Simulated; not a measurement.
# O4S2Nd4, PBE: a self-consistent calculation at fixed positions

Program: an electronic-structure code (development build), plane waves with its own PAW datasets. The cell is disordered. It was generated, and needn't be a real material.

## Input

Lengths are in Å, energies in eV and positions fractional. Keys for the starting density, mixing and convergence are left out.

```yaml
crystal:
  lattice:
    - [5.906777, 0.034012, 1.183775]
    - [-0.088332, 5.290311, 0.132462]
    - [0.080998, -0.595974, 6.248258]
  atoms:
    - { symbol: O, position: [0.554474, 0.355276, 0.448873] }
    - { symbol: O, position: [0.79969, 0.257395, 0.84227] }
    - { symbol: O, position: [0.530539, 0.404911, 0.780666] }
    - { symbol: O, position: [0.347988, 0.285235, 0.058105] }
    - { symbol: S, position: [0.75846, 0.134106, 0.553348] }
    - { symbol: S, position: [0.740934, 0.114183, 0.204777] }
    - { symbol: Nd, position: [0.651847, 0.608444, 0.125404] }
    - { symbol: Nd, position: [0.880975, 0.641444, 0.587858] }
    - { symbol: Nd, position: [0.158957, 0.853984, 0.110996] }
    - { symbol: Nd, position: [0.208945, 0.150093, 0.651244] }
kpoints:
  mp_grid: { grid: [3, 4, 3], shift: [0.0, 0.5, 0.5] }
magnetization:
  spin_polarized: false
scf:
  occupations: { method: fermi_dirac }
  lower_state_search: "off"
hamiltonian:
  pseudopotentials: { kind: paw }
  xc: pbe
basis:
  ecutwfc: 420
```

## Result

- Free energy: -33387.7553 eV per cell, -3338.7755 eV per atom (its zero depends on the PAW datasets)
- Energy extrapolated to zero smearing: -33386.7086 eV per cell
- Valence electrons: 92
- k-points at the start of the run: 18
- Spin: not polarised

Electrons near each atom are the smooth valence density's integral over a sphere (radii in Å: O 0.95, S 1.32, Nd 1.40). The spheres may overlap, only waves up to 11 Å⁻¹ are summed, and the values aren't ionic charges.

| Atom | Electrons |
|---|---|
| O 1 | 5.60 |
| O 2 | 5.57 |
| O 3 | 5.47 |
| O 4 | 5.43 |
| S 5 | 5.72 |
| S 6 | 5.51 |
| Nd 7 | 11.63 |
| Nd 8 | 11.65 |
| Nd 9 | 11.60 |
| Nd 10 | 11.53 |

Long-wave Fourier components of the smooth valence density, as its integral over the cell times exp(-iG·r), in electrons:

| h k l | d, Å | Re | Im |
|---|---|---|---|
| 0 0 1 | 6.125 | 1.39 | 3.08 |
| 1 0 0 | 5.893 | -1.61 | 9.86 |
| 0 1 0 | 5.279 | -5.07 | -9.99 |
| 1 0 1 | 4.771 | -5.02 | -0.71 |
| 0 1 -1 | 4.146 | -13.0 | 7.60 |
| 1 1 0 | 3.950 | 9.49 | -2.77 |
| 1 -1 0 | 3.915 | 14.1 | -25.9 |
| 0 1 1 | 3.866 | 13.3 | 2.70 |
| 1 0 -1 | 3.864 | -5.64 | -10.6 |
| 1 -1 1 | 3.627 | 2.86 | 3.70 |
| 1 1 1 | 3.459 | 11.3 | -9.62 |
| 1 1 -1 | 3.196 | 6.65 | 1.01 |
| 0 0 2 | 3.062 | 2.75 | -23.5 |
| 1 -1 -1 | 3.046 | -0.78 | 1.31 |

This state isn't known to be the ground state.
